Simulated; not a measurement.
# SrB6, a composed functional: a self-consistent calculation at fixed positions

Program: an electronic-structure code (development build), plane waves with its own PAW datasets. The cell is disordered. It was generated, and needn't be a real material.

## Input

Lengths are in Å, energies in eV and positions fractional. Keys for the starting density, mixing and convergence are left out.

```yaml
crystal:
  lattice:
    - [4.083742, -0.400908, -0.354346]
    - [-0.421288, 4.917647, -0.385698]
    - [-0.119066, 0.265999, 3.979324]
  atoms:
    - { symbol: Sr, position: [0.873043, 0.009852, 0.791048] }
    - { symbol: B, position: [0.456341, 0.461174, 0.623594] }
    - { symbol: B, position: [0.167394, 0.598411, 0.057813] }
    - { symbol: B, position: [0.463254, 0.288363, 0.060697] }
    - { symbol: B, position: [0.631974, 0.672475, 0.255477] }
    - { symbol: B, position: [0.019442, 0.559625, 0.507145] }
    - { symbol: B, position: [0.303154, 0.910532, 0.375446] }
kpoints:
  mp_grid: { grid: [5, 4, 5], shift: [0.5, 0.0, 0.0] }
magnetization:
  spin_polarized: false
scf:
  occupations: { method: fermi_dirac }
  lower_state_search: "off"
hamiltonian:
  pseudopotentials: { kind: paw }
  xc: { exchange: r2scan, correlation: pbe }
basis:
  ecutwfc: 500
```

## Result

- Free energy: -4485.8158 eV per cell, -640.8308 eV per atom (its zero depends on the PAW datasets)
- Energy extrapolated to zero smearing: -4485.7776 eV per cell
- Valence electrons: 28
- k-points at the start of the run: 51
- Spin: not polarised

Electrons near each atom are the smooth valence density's integral over a sphere (radii in Å: Sr 1.40, B 1.15). The spheres may overlap, only waves up to 11 Å⁻¹ are summed, and the values aren't ionic charges.

| Atom | Electrons |
|---|---|
| Sr 1 | 8.31 |
| B 2 | 2.55 |
| B 3 | 2.70 |
| B 4 | 2.56 |
| B 5 | 2.86 |
| B 6 | 2.72 |
| B 7 | 2.61 |

Long-wave Fourier components of the smooth valence density, as its integral over the cell times exp(-iG·r), in electrons:

| h k l | d, Å | Re | Im |
|---|---|---|---|
| 0 1 0 | 4.872 | 1.59 | 2.11 |
| 1 0 0 | 4.024 | 1.61 | 1.17 |
| 0 0 1 | 3.958 | 0.49 | 2.82 |
| 1 -1 0 | 3.413 | 3.10 | 2.31 |
| 0 1 -1 | 3.120 | -0.85 | -5.62 |
| 0 1 1 | 3.027 | 3.24 | 2.51 |
| 1 0 -1 | 3.017 | 3.56 | -3.05 |
| 1 1 0 | 2.864 | 3.06 | 4.21 |
| 1 -1 -1 | 2.700 | 4.27 | -1.93 |
| 1 0 1 | 2.660 | -2.70 | 3.88 |
| 1 -1 1 | 2.483 | -1.93 | 3.38 |
| 1 1 -1 | 2.449 | 4.39 | -1.04 |
| 0 2 0 | 2.436 | 4.13 | -0.92 |
| 1 -2 0 | 2.269 | 2.02 | 2.77 |

This state isn't known to be the ground state.
